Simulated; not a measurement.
# Pb2As4Zr2S8, PBE: a self-consistent calculation at fixed positions

Program: an electronic-structure code (development build), plane waves with its own PAW datasets. The cell is a known structure type with other elements put in, then strained and with its atoms displaced. It was generated, and needn't be a real material.

## Input

Lengths are in Å, energies in eV and positions fractional. Keys for the starting density, mixing and convergence are left out.

```yaml
crystal:
  lattice:
    - [0.068692, 7.899143, 0.188254]
    - [7.350046, -3.884949, 0.159751]
    - [1.900712, -0.127751, -6.109223]
  atoms:
    - { symbol: Pb, position: [0.61963, 0.003743, 0.761657] }
    - { symbol: Pb, position: [0.372463, 0.999646, 0.261076] }
    - { symbol: As, position: [0.636634, 0.509135, 0.759905] }
    - { symbol: As, position: [0.126871, 0.500405, 0.749804] }
    - { symbol: As, position: [0.392408, 0.49368, 0.230699] }
    - { symbol: As, position: [0.866062, 0.497269, 0.261598] }
    - { symbol: Zr, position: [0.120667, 0.998443, 0.760405] }
    - { symbol: Zr, position: [0.877724, 0.993895, 0.265225] }
    - { symbol: S, position: [0.200872, 0.188239, 0.993917] }
    - { symbol: S, position: [0.002243, 0.803523, 0.515775] }
    - { symbol: S, position: [0.796833, 0.806495, 0.013458] }
    - { symbol: S, position: [0.996224, 0.202543, 0.497187] }
    - { symbol: S, position: [0.44143, 0.209208, 0.534782] }
    - { symbol: S, position: [0.234101, 0.787409, 0.963681] }
    - { symbol: S, position: [0.556119, 0.78841, 0.464022] }
    - { symbol: S, position: [0.764335, 0.220981, 0.040171] }
kpoints:
  mp_grid: { grid: [3, 3, 3], shift: [0.0, 0.5, 0.5] }
magnetization:
  spin_polarized: false
scf:
  occupations: { method: fermi_dirac }
  lower_state_search: "off"
hamiltonian:
  pseudopotentials: { kind: paw }
  xc: pbe
basis:
  ecutwfc: 420
```

## Result

- Free energy: -58822.9804 eV per cell, -3676.4363 eV per atom (its zero depends on the PAW datasets)
- Energy extrapolated to zero smearing: -58822.7654 eV per cell
- Valence electrons: 160
- k-points at the start of the run: 14
- Spin: not polarised

Electrons near each atom are the smooth valence density's integral over a sphere (radii in Å: Pb 1.40, As 1.40, Zr 1.40, S 1.32). The spheres may overlap, only waves up to 11 Å⁻¹ are summed, and the values aren't ionic charges.

| Atom | Electrons |
|---|---|
| Pb 1 | 11.96 |
| Pb 2 | 11.98 |
| As 3 | 13.43 |
| As 4 | 13.45 |
| As 5 | 13.43 |
| As 6 | 13.45 |
| Zr 7 | 10.36 |
| Zr 8 | 10.28 |
| S 9 | 5.45 |
| S 10 | 5.46 |
| S 11 | 5.41 |
| S 12 | 5.39 |
| S 13 | 5.31 |
| S 14 | 5.33 |
| S 15 | 5.29 |
| S 16 | 5.27 |

Long-wave Fourier components of the smooth valence density, as its integral over the cell times exp(-iG·r), in electrons:

| h k l | d, Å | Re | Im |
|---|---|---|---|
| 0 1 0 | 7.124 | 1.79 | 0.24 |
| 1 0 0 | 6.993 | 1.30 | 1.84 |
| 1 -1 0 | 6.818 | 3.75 | -3.19 |
| 0 0 1 | 6.166 | 1.16 | 0.16 |
| 0 1 1 | 5.427 | -2.66 | 0.09 |
| 1 -1 -1 | 5.008 | 0.51 | 2.95 |
| 1 0 1 | 4.843 | 1.76 | 1.05 |
| 1 0 -1 | 4.434 | -1.51 | -2.88 |
| 1 -1 1 | 4.235 | -2.03 | -1.51 |
| 0 1 -1 | 4.150 | -0.40 | 0.01 |
| 1 1 0 | 4.124 | -2.36 | -2.37 |
| 1 -2 0 | 4.016 | -3.43 | -0.29 |
| 2 -1 0 | 3.946 | -1.64 | 0.34 |
| 1 -2 -1 | 3.827 | -2.39 | -0.55 |

This state isn't known to be the ground state.
